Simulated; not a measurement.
# Pt3Yb, PBE: a self-consistent calculation at fixed positions

Program: an electronic-structure code (development build), plane waves with its own PAW datasets. The cell is strained, with displaced atoms. It was generated, and needn't be a real material.

## Input

Lengths are in Å, energies in eV and positions fractional. Keys for the starting density, mixing and convergence are left out.

```yaml
crystal:
  lattice:
    - [3.953098, -0.057734, 0.003499]
    - [-0.057734, 3.987271, -0.037654]
    - [0.003499, -0.037654, 3.971505]
  atoms:
    - { symbol: Pt, position: [0.972828, 0.497338, 0.467159] }
    - { symbol: Pt, position: [0.473929, 0.944797, 0.453489] }
    - { symbol: Pt, position: [0.396752, 0.46321, 0.034035] }
    - { symbol: Yb, position: [0.988801, 0.983357, 0.975156] }
kpoints:
  mp_grid: { grid: [5, 5, 5], shift: [0.0, 0.0, 0.0] }
magnetization:
  spin_polarized: false
scf:
  occupations: { method: fermi_dirac }
  lower_state_search: "off"
hamiltonian:
  pseudopotentials: { kind: paw }
  xc: pbe
basis:
  ecutwfc: 420
```

## Result

- Free energy: -51365.0593 eV per cell, -12841.2648 eV per atom (its zero depends on the PAW datasets)
- Energy extrapolated to zero smearing: -51364.9256 eV per cell
- Valence electrons: 78
- k-points at the start of the run: 63
- Spin: not polarised

Electrons near each atom are the smooth valence density's integral over a sphere (radii in Å: Pt 1.40, Yb 1.40). The spheres may overlap, only waves up to 11 Å⁻¹ are summed, and the values aren't ionic charges.

| Atom | Electrons |
|---|---|
| Pt 1 | 17.31 |
| Pt 2 | 17.26 |
| Pt 3 | 17.40 |
| Yb 4 | 22.62 |

Long-wave Fourier components of the smooth valence density, as the integral over the cell of the density times exp(-iG·r), in electrons:

| h k l | d, Å | Re | Im |
|---|---|---|---|
| 0 1 0 | 3.986 | 5.07 | 3.23 |
| 0 0 1 | 3.971 | 5.92 | -6.47 |
| 1 0 0 | 3.952 | 8.25 | -6.64 |
| 1 -1 0 | 2.848 | 4.96 | 3.94 |
| 0 1 -1 | 2.840 | 6.37 | -7.74 |
| 1 0 1 | 2.803 | 5.81 | -0.05 |
| 1 0 -1 | 2.799 | 8.98 | -10.0 |
| 0 1 1 | 2.787 | 6.77 | 0.05 |
| 1 1 0 | 2.766 | 3.12 | 3.68 |
| 1 -1 1 | 2.330 | 37.1 | 7.05 |
| 1 -1 -1 | 2.299 | 34.7 | -1.90 |
| 1 1 -1 | 2.283 | 32.5 | 8.79 |
| 1 1 1 | 2.257 | 31.1 | 17.6 |
| 0 2 0 | 1.993 | 28.3 | 9.54 |

This state isn't known to be the ground state.
